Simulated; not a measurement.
# B, r2SCAN: a self-consistent calculation at fixed positions

Program: an electronic-structure code (development build), plane waves with its own PAW datasets. The system is an isolated atom, molecule or cluster in a periodic box.

## Input

Lengths are in Å, energies in eV and positions fractional. Keys for the starting density, mixing and convergence are left out.

```yaml
crystal:
  lattice:
    - [10.74309, 0.0, 0.0]
    - [0.0, 10.470439, 0.0]
    - [0.0, 0.0, 10.682706]
  atoms:
    - { symbol: B, position: [0.5, 0.5, 0.5], spin: 1.0 }
kpoints:
  mp_grid: { grid: [1, 1, 1], shift: [0.0, 0.0, 0.0] }
magnetization:
  spin_polarized: true
scf:
  occupations: { method: fermi_dirac }
hamiltonian:
  pseudopotentials: { kind: paw }
  xc: r2scan
basis:
  ecutwfc: 500
```

## Result

- Free energy: -150.3635 eV per cell, -150.3635 eV per atom (its zero depends on the PAW datasets)
- Energy extrapolated to zero smearing: -150.3623 eV per cell
- Valence electrons: 3
- k-points at the start of the run: 1 (the crystal's symmetry wasn't imposed)
- Spin: collinear
- Total spin moment of the cell: about 1.0 μB

Electrons near each atom are the smooth valence density's integral over a sphere (radii in Å: B 1.15). The spheres may overlap, only waves up to 11 Å⁻¹ are summed, and the values aren't ionic charges. The spin moments are the program's own, from other spheres that don't overlap.

| Atom | Electrons | Spin moment, μB |
|---|---|---|
| B 1 | 1.89 | 1.00 |

Long-wave Fourier components of the smooth valence density, as its integral over the cell times exp(-iG·r), in electrons:

| h k l | d, Å | Re | Im |
|---|---|---|---|
| 1 0 0 | 10.743 | -2.77 | 0.00 |
| 0 0 1 | 10.683 | -2.77 | 0.00 |
| 0 1 0 | 10.470 | -2.74 | 0.00 |
| 1 0 1 | 7.575 | 2.50 | 0.00 |
| 1 0 -1 | 7.575 | 2.62 | 0.00 |
| 1 1 0 | 7.498 | 2.46 | 0.00 |
| 1 -1 0 | 7.498 | 2.61 | 0.00 |
| 0 1 1 | 7.478 | 2.48 | 0.00 |
| 0 1 -1 | 7.478 | 2.60 | 0.00 |
| 1 1 1 | 6.137 | -2.18 | 0.00 |
| 1 1 -1 | 6.137 | -2.39 | 0.00 |
| 1 -1 1 | 6.137 | -2.42 | 0.00 |
| 1 -1 -1 | 6.137 | -2.41 | 0.00 |
| 2 0 0 | 5.372 | 2.19 | 0.00 |

This state isn't known to be the ground state.
